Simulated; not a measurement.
# Sn2Zr2F12, a composed functional: a self-consistent calculation at fixed positions

Program: an electronic-structure code (development build), plane waves with its own PAW datasets. The cell matches entry 1567866 of the Crystallography Open Database, at 0.985 times its volume per atom.

## Input

Lengths are in Å, energies in eV and positions fractional. Keys for the starting density, mixing and convergence are left out.

```yaml
crystal:
  lattice:
    - [6.57761528, 0.0, 0.0]
    - [0.0, 5.22307559, 0.0]
    - [-2.85600356, 0.0, 6.34334637]
  atoms:
    - { symbol: Sn, position: [0.75, 0.031, 0.25] }
    - { symbol: Sn, position: [0.25, 0.969, 0.75] }
    - { symbol: Zr, position: [0.75, 0.48265, 0.75] }
    - { symbol: Zr, position: [0.25, 0.51735, 0.25] }
    - { symbol: F, position: [0.6795, 0.205, 0.9173] }
    - { symbol: F, position: [0.8205, 0.205, 0.5827] }
    - { symbol: F, position: [0.3205, 0.795, 0.0827] }
    - { symbol: F, position: [0.1795, 0.795, 0.4173] }
    - { symbol: F, position: [0.9184, 0.6849, 0.0332] }
    - { symbol: F, position: [0.5816, 0.6849, 0.4668] }
    - { symbol: F, position: [0.0816, 0.3151, 0.9668] }
    - { symbol: F, position: [0.4184, 0.3151, 0.5332] }
    - { symbol: F, position: [0.5101, 0.6842, 0.8082] }
    - { symbol: F, position: [0.9899, 0.6842, 0.6918] }
    - { symbol: F, position: [0.4899, 0.3158, 0.1918] }
    - { symbol: F, position: [0.0101, 0.3158, 0.3082] }
kpoints:
  mp_grid: { grid: [3, 4, 3], shift: [0.0, 0.5, 0.0] }
magnetization:
  spin_polarized: true
scf:
  occupations: { method: methfessel_paxton, width: 0.2136 }
hamiltonian:
  pseudopotentials: { kind: paw }
  xc:
    exchange: { pbe: { weight: 1.0, kappa: 0.68, mu: 0.222 } }
    correlation: { pbesol: 1.0 }
basis:
  ecutwfc: 420
```

## Result

- Free energy: -30177.3656 eV per cell, -1886.0854 eV per atom (its zero depends on the PAW datasets)
- Energy extrapolated to zero smearing: -30177.3656 eV per cell
- Valence electrons: 136
- k-points at the start of the run: 10
- Spin: collinear, with every site's spin moment under 0.01 μB

Electrons near each atom are the smooth valence density's integral over a sphere (radii in Å: Sn 1.40, Zr 1.40, F 0.96). The spheres may overlap, only waves up to 11 Å⁻¹ are summed, and the values aren't ionic charges.

| Atom | Electrons |
|---|---|
| Sn 1 | 12.00 |
| Sn 2 | 12.00 |
| Zr 3 | 10.29 |
| Zr 4 | 10.29 |
| F 5 | 6.74 |
| F 6 | 6.74 |
| F 7 | 6.74 |
| F 8 | 6.74 |
| F 9 | 6.75 |
| F 10 | 6.75 |
| F 11 | 6.75 |
| F 12 | 6.75 |
| F 13 | 6.75 |
| F 14 | 6.75 |
| F 15 | 6.75 |
| F 16 | 6.75 |

Long-wave Fourier components of the smooth valence density, as its integral over the cell times exp(-iG·r), in electrons:

| h k l | d, Å | Re | Im |
|---|---|---|---|
| 1 0 -1 | 5.673 | 9.45 | 0.00 |
| 0 1 0 | 5.223 | -9.35 | 0.00 |
| 0 1 1 | 4.032 | -6.60 | 0.00 |
| 0 1 -1 | 4.032 | 6.60 | 0.00 |
| 1 1 0 | 3.939 | 14.0 | 0.00 |
| 1 -1 0 | 3.939 | -14.0 | 0.00 |
| 1 1 -1 | 3.843 | -37.0 | 0.00 |
| 1 -1 -1 | 3.843 | -37.0 | 0.00 |
| 1 0 1 | 3.670 | -1.98 | 0.00 |
| 0 0 2 | 3.172 | -13.8 | 0.00 |
| 1 1 1 | 3.003 | 17.8 | 0.00 |
| 1 -1 1 | 3.003 | 17.8 | 0.00 |
| 2 0 0 | 2.999 | -8.41 | 0.00 |
| 1 1 -2 | 2.878 | -15.0 | 0.00 |

This state isn't known to be the ground state.
